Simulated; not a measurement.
# Sb2Ho6Cd, PBE: a self-consistent calculation at fixed positions

Program: an electronic-structure code (development build), plane waves with its own PAW datasets. The cell is a known structure type with other elements put in, then strained and with its atoms displaced. It was generated, and needn't be a real material.

## Input

Lengths are in Å, energies in eV and positions fractional. Keys for the starting density, mixing and convergence are left out.

```yaml
crystal:
  lattice:
    - [8.519071, -0.092306, -0.10017]
    - [-4.339474, 7.495255, -0.133472]
    - [-0.051293, -0.108532, 4.27804]
  atoms:
    - { symbol: Sb, position: [0.322791, 0.683538, 0.062469] }
    - { symbol: Sb, position: [0.680859, 0.346592, 0.014644] }
    - { symbol: Ho, position: [0.579576, 0.987467, 0.431759] }
    - { symbol: Ho, position: [0.43069, 0.406182, 0.442806] }
    - { symbol: Ho, position: [0.95633, 0.596534, 0.43559] }
    - { symbol: Cd, position: [0.013803, 0.021031, 0.47135] }
    - { symbol: Ho, position: [0.238108, 0.024602, 0.981495] }
    - { symbol: Ho, position: [0.758139, 0.783545, 0.972595] }
    - { symbol: Ho, position: [0.990773, 0.255655, 0.90282] }
kpoints:
  mp_grid: { grid: [3, 3, 4], shift: [0.0, 0.5, 0.5] }
magnetization:
  spin_polarized: false
scf:
  occupations: { method: fermi_dirac }
  lower_state_search: "off"
hamiltonian:
  pseudopotentials: { kind: paw }
  xc: pbe
basis:
  ecutwfc: 420
```

## Result

- Free energy: -89129.5704 eV per cell, -9903.2856 eV per atom (its zero depends on the PAW datasets)
- Energy extrapolated to zero smearing: -89127.5280 eV per cell
- Valence electrons: 176
- k-points at the start of the run: 18
- Spin: not polarised

Electrons near each atom are the smooth valence density's integral over a sphere (radii in Å: Sb 1.40, Ho 1.40, Cd 1.40). The spheres may overlap, only waves up to 11 Å⁻¹ are summed, and the values aren't ionic charges.

| Atom | Electrons |
|---|---|
| Sb 1 | 13.19 |
| Sb 2 | 13.27 |
| Ho 3 | 18.95 |
| Ho 4 | 18.91 |
| Ho 5 | 18.96 |
| Cd 6 | 19.04 |
| Ho 7 | 19.00 |
| Ho 8 | 18.98 |
| Ho 9 | 18.97 |

Long-wave Fourier components of the smooth valence density, as its integral over the cell times exp(-iG·r), in electrons:

| h k l | d, Å | Re | Im |
|---|---|---|---|
| 1 -1 0 | 7.464 | 15.3 | -4.24 |
| 0 1 0 | 7.441 | 14.9 | -2.76 |
| 1 0 0 | 7.321 | 12.6 | 5.96 |
| 1 -2 0 | 4.329 | 10.5 | 11.9 |
| 0 0 1 | 4.273 | 6.35 | -13.4 |
| 2 -1 0 | 4.258 | 4.08 | -5.54 |
| 1 1 0 | 4.245 | -0.37 | -8.34 |
| 0 1 -1 | 3.789 | -7.41 | -3.72 |
| 1 0 -1 | 3.766 | 4.54 | -15.1 |
| 2 -2 0 | 3.732 | 11.8 | -8.37 |
| 0 2 0 | 3.720 | 15.8 | 2.99 |
| 1 -1 1 | 3.714 | -9.90 | 9.75 |
| 1 -1 -1 | 3.702 | 4.40 | -3.09 |
| 2 0 0 | 3.660 | 17.9 | 5.59 |

This state isn't known to be the ground state.
